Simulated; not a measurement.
# Ir6Hf2B8, PBE: a self-consistent calculation at fixed positions

Program: an electronic-structure code (development build), plane waves with its own PAW datasets. The cell is strained, with displaced atoms. It was generated, and needn't be a real material.

## Input

Lengths are in Å, energies in eV and positions fractional. Keys for the starting density, mixing and convergence are left out.

```yaml
crystal:
  lattice:
    - [7.52982, -0.015251, 0.056145]
    - [-3.778118, 6.550055, -0.118642]
    - [0.025937, -0.048314, 3.485899]
  atoms:
    - { symbol: Ir, position: [0.074028, 0.326649, 0.236862] }
    - { symbol: Ir, position: [0.747249, 0.063997, 0.752887] }
    - { symbol: Ir, position: [0.679035, 0.749508, 0.247165] }
    - { symbol: Ir, position: [0.939854, 0.681291, 0.764133] }
    - { symbol: Ir, position: [0.269456, 0.931425, 0.258713] }
    - { symbol: Ir, position: [0.321411, 0.254755, 0.757151] }
    - { symbol: Hf, position: [0.331636, 0.678032, 0.777074] }
    - { symbol: Hf, position: [0.667361, 0.333724, 0.233544] }
    - { symbol: B, position: [0.002748, 0.000617, 0.003749] }
    - { symbol: B, position: [0.99906, 0.002846, 0.501341] }
    - { symbol: B, position: [0.389513, 0.438015, 0.263071] }
    - { symbol: B, position: [0.957475, 0.39975, 0.745095] }
    - { symbol: B, position: [0.567998, 0.949443, 0.242979] }
    - { symbol: B, position: [0.60362, 0.56082, 0.751382] }
    - { symbol: B, position: [0.047777, 0.61105, 0.261532] }
    - { symbol: B, position: [0.439036, 0.035726, 0.742208] }
kpoints:
  mp_grid: { grid: [3, 3, 5], shift: [0.0, 0.0, 0.0] }
magnetization:
  spin_polarized: false
scf:
  occupations: { method: fermi_dirac }
  lower_state_search: "off"
hamiltonian:
  pseudopotentials: { kind: paw }
  xc: pbe
basis:
  ecutwfc: 420
```

## Result

- Free energy: -104309.2041 eV per cell, -6519.3253 eV per atom (its zero depends on the PAW datasets)
- Energy extrapolated to zero smearing: -104309.1372 eV per cell
- Valence electrons: 178
- k-points at the start of the run: 23
- Spin: not polarised

Electrons near each atom are the smooth valence density's integral over a sphere (radii in Å: Ir 1.40, Hf 1.40, B 1.15). The spheres may overlap, only waves up to 11 Å⁻¹ are summed, and the values aren't ionic charges.

| Atom | Electrons |
|---|---|
| Ir 1 | 16.51 |
| Ir 2 | 16.53 |
| Ir 3 | 16.54 |
| Ir 4 | 16.51 |
| Ir 5 | 16.62 |
| Ir 6 | 16.48 |
| Hf 7 | 24.24 |
| Hf 8 | 24.11 |
| B 9 | 3.22 |
| B 10 | 3.19 |
| B 11 | 3.28 |
| B 12 | 3.22 |
| B 13 | 3.42 |
| B 14 | 3.19 |
| B 15 | 3.32 |
| B 16 | 3.37 |

Long-wave Fourier components of the smooth valence density, as its integral over the cell times exp(-iG·r), in electrons:

| h k l | d, Å | Re | Im |
|---|---|---|---|
| 0 1 0 | 6.540 | -7.11 | 1.85 |
| 1 -1 0 | 6.536 | -11.7 | 0.59 |
| 1 0 0 | 6.515 | -9.63 | -1.24 |
| 1 -2 0 | 3.779 | 8.86 | 5.08 |
| 1 1 0 | 3.767 | 7.52 | -0.05 |
| 2 -1 0 | 3.765 | 9.53 | 3.15 |
| 0 0 1 | 3.485 | 7.16 | -0.18 |
| 0 2 0 | 3.270 | -31.9 | 3.33 |
| 2 -2 0 | 3.268 | -26.3 | 1.62 |
| 2 0 0 | 3.257 | -30.6 | 0.72 |
| 0 1 -1 | 3.111 | 15.9 | -0.80 |
| 1 -1 1 | 3.110 | -19.0 | 1.05 |
| 1 0 -1 | 3.074 | -19.8 | -1.94 |
| 1 0 1 | 3.071 | 17.6 | 1.04 |

This state isn't known to be the ground state.
